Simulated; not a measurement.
# Bi4Sm2Au2, LDA: a self-consistent calculation at fixed positions

Program: an electronic-structure code (development build), plane waves with its own PAW datasets. The cell is strained, with displaced atoms. It was generated, and needn't be a real material.

## Input

Lengths are in Å, energies in eV and positions fractional. Keys for the starting density, mixing and convergence are left out.

```yaml
crystal:
  lattice:
    - [4.587106, 0.08523, 6.3e-05]
    - [0.08523, 4.46187, 0.010971]
    - [0.000133, 0.023252, 9.45887]
  atoms:
    - { symbol: Bi, position: [0.235918, 0.270375, 0.820823] }
    - { symbol: Bi, position: [0.724502, 0.768076, 0.178922] }
    - { symbol: Sm, position: [0.755489, 0.744895, 0.760556] }
    - { symbol: Sm, position: [0.213791, 0.280369, 0.241154] }
    - { symbol: Bi, position: [0.783911, 0.250606, 0.509792] }
    - { symbol: Bi, position: [0.223128, 0.753761, 0.4926] }
    - { symbol: Au, position: [0.749897, 0.249154, 0.010986] }
    - { symbol: Au, position: [0.269384, 0.762945, 0.988467] }
kpoints:
  mp_grid: { grid: [4, 4, 2], shift: [0.5, 0.0, 0.0] }
magnetization:
  spin_polarized: false
scf:
  occupations: { method: fermi_dirac }
  lower_state_search: "off"
hamiltonian:
  pseudopotentials: { kind: paw }
  xc: lda
basis:
  ecutwfc: 420
```

## Result

- Free energy: -90166.4229 eV per cell, -11270.8029 eV per atom (its zero depends on the PAW datasets)
- Energy extrapolated to zero smearing: -90165.6322 eV per cell
- Valence electrons: 130
- k-points at the start of the run: 16
- Spin: not polarised

Electrons near each atom are the smooth valence density's integral over a sphere (radii in Å: Bi 1.40, Sm 1.40, Au 1.40). The spheres may overlap, only waves up to 11 Å⁻¹ are summed, and the values aren't ionic charges.

| Atom | Electrons |
|---|---|
| Bi 1 | 13.05 |
| Bi 2 | 13.06 |
| Sm 3 | 13.79 |
| Sm 4 | 13.79 |
| Bi 5 | 12.97 |
| Bi 6 | 12.97 |
| Au 7 | 18.02 |
| Au 8 | 18.02 |

Long-wave Fourier components of the smooth valence density, as the integral over the cell of the density times exp(-iG·r), in electrons:

| h k l | d, Å | Re | Im |
|---|---|---|---|
| 0 0 1 | 9.459 | 22.0 | 0.27 |
| 0 0 2 | 4.729 | 14.9 | 0.01 |
| 1 0 0 | 4.585 | 4.68 | 0.23 |
| 0 1 0 | 4.460 | -1.25 | 0.18 |
| 1 0 -1 | 4.126 | -3.45 | 0.21 |
| 1 0 1 | 4.125 | -8.28 | 0.43 |
| 0 1 1 | 4.041 | -3.48 | -0.34 |
| 0 1 -1 | 4.026 | 5.13 | 0.52 |
| 1 0 -2 | 3.292 | -16.8 | -1.31 |
| 1 0 2 | 3.292 | 16.2 | 1.03 |
| 1 1 0 | 3.259 | 5.92 | -3.46 |
| 0 1 2 | 3.252 | 9.00 | -1.45 |
| 0 1 -2 | 3.237 | -2.18 | 1.13 |
| 0 0 3 | 3.153 | -12.0 | 0.50 |

This state isn't known to be the ground state. Spin polarisation was switched off, and a magnetic state may lie much lower.
